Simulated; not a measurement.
# Y2Ge2La2S8, r2SCAN: a self-consistent calculation at fixed positions

Program: an electronic-structure code (development build), plane waves with its own PAW datasets. The cell is a known structure type with other elements put in, then strained and with its atoms displaced. It was generated, and needn't be a real material.

## Input

Lengths are in Å, energies in eV and positions fractional. Keys for the starting density, mixing and convergence are left out.

```yaml
crystal:
  lattice:
    - [6.387684, 0.042773, 0.062004]
    - [0.04419, 6.565278, 0.027827]
    - [-2.575532, 0.016531, 8.107617]
  atoms:
    - { symbol: "Y", position: [0.247288, 0.498916, 0.559536] }
    - { symbol: "Y", position: [0.763179, 0.984786, 0.442847] }
    - { symbol: Ge, position: [0.810711, 0.529848, 0.668851] }
    - { symbol: Ge, position: [0.197437, 0.020959, 0.32499] }
    - { symbol: La, position: [0.214422, 0.52043, 0.063271] }
    - { symbol: La, position: [0.735062, 0.025679, 0.915686] }
    - { symbol: S, position: [0.578297, 0.4894, 0.839637] }
    - { symbol: S, position: [0.431168, 0.025738, 0.181109] }
    - { symbol: S, position: [0.032953, 0.76923, 0.726065] }
    - { symbol: S, position: [0.955567, 0.251358, 0.284336] }
    - { symbol: S, position: [0.968027, 0.251037, 0.679794] }
    - { symbol: S, position: [0.018279, 0.722956, 0.286936] }
    - { symbol: S, position: [0.555024, 0.595565, 0.402056] }
    - { symbol: S, position: [0.441425, 0.08689, 0.5778] }
kpoints:
  mp_grid: { grid: [3, 3, 3], shift: [0.5, 0.0, 0.0] }
magnetization:
  spin_polarized: false
scf:
  occupations: { method: gaussian, width: 0.0542 }
  lower_state_search: "off"
hamiltonian:
  pseudopotentials: { kind: paw }
  xc: r2scan
basis:
  ecutwfc: 500
```

## Result

- Free energy: -36118.1203 eV per cell, -2579.8657 eV per atom (its zero depends on the PAW datasets)
- Energy extrapolated to zero smearing: -36118.1093 eV per cell
- Valence electrons: 120
- k-points at the start of the run: 14
- Spin: not polarised

Electrons near each atom are the smooth valence density's integral over a sphere (radii in Å: Y 1.40, Ge 1.40, La 1.40, S 1.32). The spheres may overlap, only waves up to 11 Å⁻¹ are summed, and the values aren't ionic charges.

| Atom | Electrons |
|---|---|
| Y 1 | 8.83 |
| Y 2 | 8.91 |
| Ge 3 | 13.64 |
| Ge 4 | 13.56 |
| La 5 | 8.09 |
| La 6 | 8.08 |
| S 7 | 5.35 |
| S 8 | 5.45 |
| S 9 | 5.54 |
| S 10 | 5.53 |
| S 11 | 5.61 |
| S 12 | 5.46 |
| S 13 | 5.38 |
| S 14 | 5.44 |

Long-wave Fourier components of the smooth valence density, as its integral over the cell times exp(-iG·r), in electrons:

| h k l | d, Å | Re | Im |
|---|---|---|---|
| 0 0 1 | 8.132 | -23.4 | -0.26 |
| 0 1 0 | 6.565 | -0.25 | 0.17 |
| 1 0 0 | 6.106 | 11.7 | 0.91 |
| 1 0 -1 | 5.762 | 17.3 | -0.36 |
| 0 1 1 | 5.129 | -1.15 | -23.3 |
| 0 1 -1 | 5.088 | -0.73 | 22.3 |
| 1 1 0 | 4.505 | -3.14 | 1.43 |
| 1 -1 0 | 4.437 | -1.74 | -1.51 |
| 1 1 -1 | 4.349 | 7.62 | 11.4 |
| 1 0 1 | 4.313 | -24.5 | -0.54 |
| 1 -1 -1 | 4.312 | -7.44 | 9.17 |
| 0 0 2 | 4.066 | -9.03 | 0.53 |
| 1 0 -2 | 3.963 | -9.08 | 2.70 |
| 1 1 1 | 3.630 | -0.73 | 5.43 |

This state isn't known to be the ground state.
